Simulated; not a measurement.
# CdSe, PBE with spin-orbit coupling: a self-consistent calculation at fixed positions

Program: an electronic-structure code (development build), plane waves with its own PAW datasets. The cell is a known structure type with other elements put in, at an estimated volume. It was generated, and needn't be a real material.

## Input

Lengths are in Å, energies in eV and positions fractional. Keys for the starting density, mixing and convergence are left out.

```yaml
crystal:
  lattice:
    - [0.0, 3.069794, 3.069794]
    - [3.069794, 0.0, 3.069794]
    - [3.069794, 3.069794, 0.0]
  atoms:
    - { symbol: Cd, position: [0.0, 0.0, 0.0] }
    - { symbol: Se, position: [0.25, 0.25, 0.25] }
kpoints:
  mp_grid: { grid: [5, 5, 5], shift: [0.0, 0.0, 0.0] }
magnetization:
  noncollinear: true
  spin_orbit: true
scf:
  occupations: { method: cold, width: 0.0123 }
hamiltonian:
  pseudopotentials: { kind: paw_fr }
  xc: pbe
basis:
  ecutwfc: 420
```

## Result

- Free energy: -13727.6305 eV per cell, -6863.8153 eV per atom (its zero depends on the PAW datasets)
- Energy extrapolated to zero smearing: -13727.6305 eV per cell
- Valence electrons: 36
- k-points at the start of the run: 10
- Spin: spinor wavefunctions, with every site's spin moment under 0.01 μB

Electrons near each atom are the smooth valence density's integral over a sphere (radii in Å: Cd 1.40, Se 1.40). The spheres may overlap, only waves up to 11 Å⁻¹ are summed, and the values aren't ionic charges.

| Atom | Electrons |
|---|---|
| Cd 1 | 18.74 |
| Se 2 | 15.06 |

Long-wave Fourier components of the smooth valence density, as its integral over the cell times exp(-iG·r), in electrons:

| h k l | d, Å | Re | Im |
|---|---|---|---|
| 0 0 1 | 3.545 | 14.8 | -12.0 |
| 0 1 0 | 3.545 | 14.8 | -12.0 |
| 1 0 0 | 3.545 | 14.8 | -12.0 |
| 1 1 1 | 3.545 | 14.8 | 12.0 |
| 0 1 1 | 3.070 | 2.60 | 0.00 |
| 1 0 1 | 3.070 | 2.60 | 0.00 |
| 1 1 0 | 3.070 | 2.60 | 0.00 |
| 0 1 -1 | 2.171 | 18.6 | 0.00 |
| 1 0 -1 | 2.171 | 18.6 | 0.00 |
| 1 1 2 | 2.171 | 18.6 | 0.00 |
| 1 -1 0 | 2.171 | 18.6 | 0.00 |
| 1 2 1 | 2.171 | 18.6 | 0.00 |
| 2 1 1 | 2.171 | 18.6 | 0.00 |
| 1 1 -1 | 1.851 | 8.35 | -7.13 |

This state isn't known to be the ground state.
